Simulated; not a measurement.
# Ru6Dy2B4, PBE: a self-consistent calculation at fixed positions

Program: an electronic-structure code (development build), plane waves with its own PAW datasets. The cell is a known structure type with other elements put in, at an estimated volume. It was generated, and needn't be a real material.

## Input

Lengths are in Å, energies in eV and positions fractional. Keys for the starting density, mixing and convergence are left out.

```yaml
crystal:
  lattice:
    - [2.78893747, 4.8305797, 0.0]
    - [-5.57787493, 9.6611594, 0.0]
    - [0.0, 0.0, 3.09300791]
  atoms:
    - { symbol: Ru, position: [0.5, 0.25, 0.5] }
    - { symbol: Ru, position: [0.5, 0.75, 0.5] }
    - { symbol: Ru, position: [0.5, 0.0, 0.5] }
    - { symbol: Ru, position: [0.5, 0.5, 0.5] }
    - { symbol: Ru, position: [0.0, 0.25, 0.5] }
    - { symbol: Ru, position: [0.0, 0.75, 0.5] }
    - { symbol: Dy, position: [0.0, 0.0, 0.0] }
    - { symbol: Dy, position: [0.0, 0.5, 0.0] }
    - { symbol: B, position: [0.3333, 0.1667, 0.0] }
    - { symbol: B, position: [0.3333, 0.6667, 0.0] }
    - { symbol: B, position: [0.6666, 0.33335, 0.0] }
    - { symbol: B, position: [0.6666, 0.83335, 0.0] }
kpoints:
  mp_grid: { grid: [4, 2, 6], shift: [0.0, 0.5, 0.5] }
magnetization:
  spin_polarized: true
scf:
  occupations: { method: fermi_dirac }
hamiltonian:
  pseudopotentials: { kind: paw }
  xc: pbe
basis:
  ecutwfc: 420
```

## Result

- Free energy: -57111.6161 eV per cell, -4759.3013 eV per atom (its zero depends on the PAW datasets)
- Energy extrapolated to zero smearing: -57111.3413 eV per cell
- Valence electrons: 148
- k-points at the start of the run: 24 (the crystal's symmetry wasn't imposed)
- Spin: collinear
- Total spin moment of the cell: about 9.8 μB

Electrons near each atom are the smooth valence density's integral over a sphere (radii in Å: Ru 1.40, Dy 1.40, B 1.15). The spheres may overlap, only waves up to 11 Å⁻¹ are summed, and the values aren't ionic charges. The spin moments are the program's own, from other spheres that don't overlap.

| Atom | Electrons | Spin moment, μB |
|---|---|---|
| Ru 1 | 15.37 | 0.02 |
| Ru 2 | 15.37 | 0.02 |
| Ru 3 | 15.37 | 0.04 |
| Ru 4 | 15.37 | 0.04 |
| Ru 5 | 15.37 | 0.03 |
| Ru 6 | 15.37 | 0.03 |
| Dy 7 | 17.82 | 4.79 |
| Dy 8 | 17.82 | 4.79 |
| B 9 | 3.01 | -0.01 |
| B 10 | 3.01 | -0.01 |
| B 11 | 3.01 | -0.01 |
| B 12 | 3.01 | -0.01 |

Long-wave Fourier components of the smooth valence density, as its integral over the cell times exp(-iG·r), in electrons:

| h k l | d, Å | Re | Im |
|---|---|---|---|
| 1 0 0 | 4.831 | 1.99 | 0.00 |
| 0 2 0 | 4.831 | 1.99 | 0.00 |
| 1 2 0 | 4.831 | 1.99 | 0.00 |
| 0 0 1 | 3.093 | -28.0 | 0.00 |
| 1 -2 0 | 2.789 | 10.3 | 0.00 |
| 2 2 0 | 2.789 | 10.3 | 0.00 |
| 1 4 0 | 2.789 | 10.3 | 0.00 |
| 1 0 1 | 2.605 | 37.0 | 0.00 |
| 1 0 -1 | 2.605 | 37.0 | 0.00 |
| 0 2 1 | 2.605 | 37.0 | 0.00 |
| 0 2 -1 | 2.605 | 37.0 | 0.00 |
| 1 2 1 | 2.605 | 37.0 | 0.00 |
| 1 2 -1 | 2.605 | 37.0 | 0.00 |
| 2 0 0 | 2.415 | 64.6 | 0.00 |

This state isn't known to be the ground state. An open f shell has many self-consistent states, and a run often ends in a higher one.
